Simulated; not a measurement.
# F6KYBi2, r2SCAN: a self-consistent calculation at fixed positions

Program: an electronic-structure code (development build), plane waves with its own PAW datasets. The cell is a known structure type with other elements put in, at an estimated volume. It was generated, and needn't be a real material.

## Input

Lengths are in Å, energies in eV and positions fractional. Keys for the starting density, mixing and convergence are left out.

```yaml
crystal:
  lattice:
    - [0.0, 4.494552, 4.494552]
    - [4.494552, 0.0, 4.494552]
    - [4.494552, 4.494552, 0.0]
  atoms:
    - { symbol: F, position: [0.775, 0.225, 0.225] }
    - { symbol: F, position: [0.225, 0.775, 0.225] }
    - { symbol: F, position: [0.225, 0.775, 0.775] }
    - { symbol: F, position: [0.775, 0.225, 0.775] }
    - { symbol: F, position: [0.225, 0.225, 0.775] }
    - { symbol: F, position: [0.775, 0.775, 0.225] }
    - { symbol: K, position: [0.5, 0.5, 0.5] }
    - { symbol: "Y", position: [0.0, 0.0, 0.0] }
    - { symbol: Bi, position: [0.25, 0.25, 0.25] }
    - { symbol: Bi, position: [0.75, 0.75, 0.75] }
kpoints:
  mp_grid: { grid: [4, 4, 4], shift: [0.0, 0.0, 0.0] }
magnetization:
  spin_polarized: false
scf:
  occupations: { method: fermi_dirac }
  lower_state_search: "off"
hamiltonian:
  pseudopotentials: { kind: paw }
  xc: r2scan
basis:
  ecutwfc: 500
```

## Result

- Free energy: -35088.3726 eV per cell, -3508.8373 eV per atom (its zero depends on the PAW datasets)
- Energy extrapolated to zero smearing: -35088.2704 eV per cell
- Valence electrons: 92
- k-points at the start of the run: 8
- Spin: not polarised

Electrons near each atom are the smooth valence density's integral over a sphere (radii in Å: F 0.96, K 1.40, Y 1.40, Bi 1.40). The spheres may overlap, only waves up to 11 Å⁻¹ are summed, and the values aren't ionic charges.

| Atom | Electrons |
|---|---|
| F 1 | 6.76 |
| F 2 | 6.76 |
| F 3 | 6.76 |
| F 4 | 6.76 |
| F 5 | 6.76 |
| F 6 | 6.76 |
| K 7 | 7.96 |
| Y 8 | 9.77 |
| Bi 9 | 12.48 |
| Bi 10 | 12.48 |

Long-wave Fourier components of the smooth valence density, as its integral over the cell times exp(-iG·r), in electrons:

| h k l | d, Å | Re | Im |
|---|---|---|---|
| 0 0 1 | 5.190 | 7.12 | 0.00 |
| 0 1 0 | 5.190 | 7.12 | 0.00 |
| 1 0 0 | 5.190 | 7.12 | 0.00 |
| 1 1 1 | 5.190 | 7.12 | 0.00 |
| 0 1 1 | 4.495 | 6.17 | 0.00 |
| 1 0 1 | 4.495 | 6.17 | 0.00 |
| 1 1 0 | 4.495 | 6.17 | 0.00 |
| 1 2 1 | 3.178 | 17.3 | 0.00 |
| 2 1 1 | 3.178 | 17.3 | 0.00 |
| 0 1 -1 | 3.178 | 17.3 | 0.00 |
| 1 0 -1 | 3.178 | 17.3 | 0.00 |
| 1 1 2 | 3.178 | 17.3 | 0.00 |
| 1 -1 0 | 3.178 | 17.3 | 0.00 |
| 1 1 -1 | 2.710 | -1.33 | 0.00 |

This state isn't known to be the ground state.
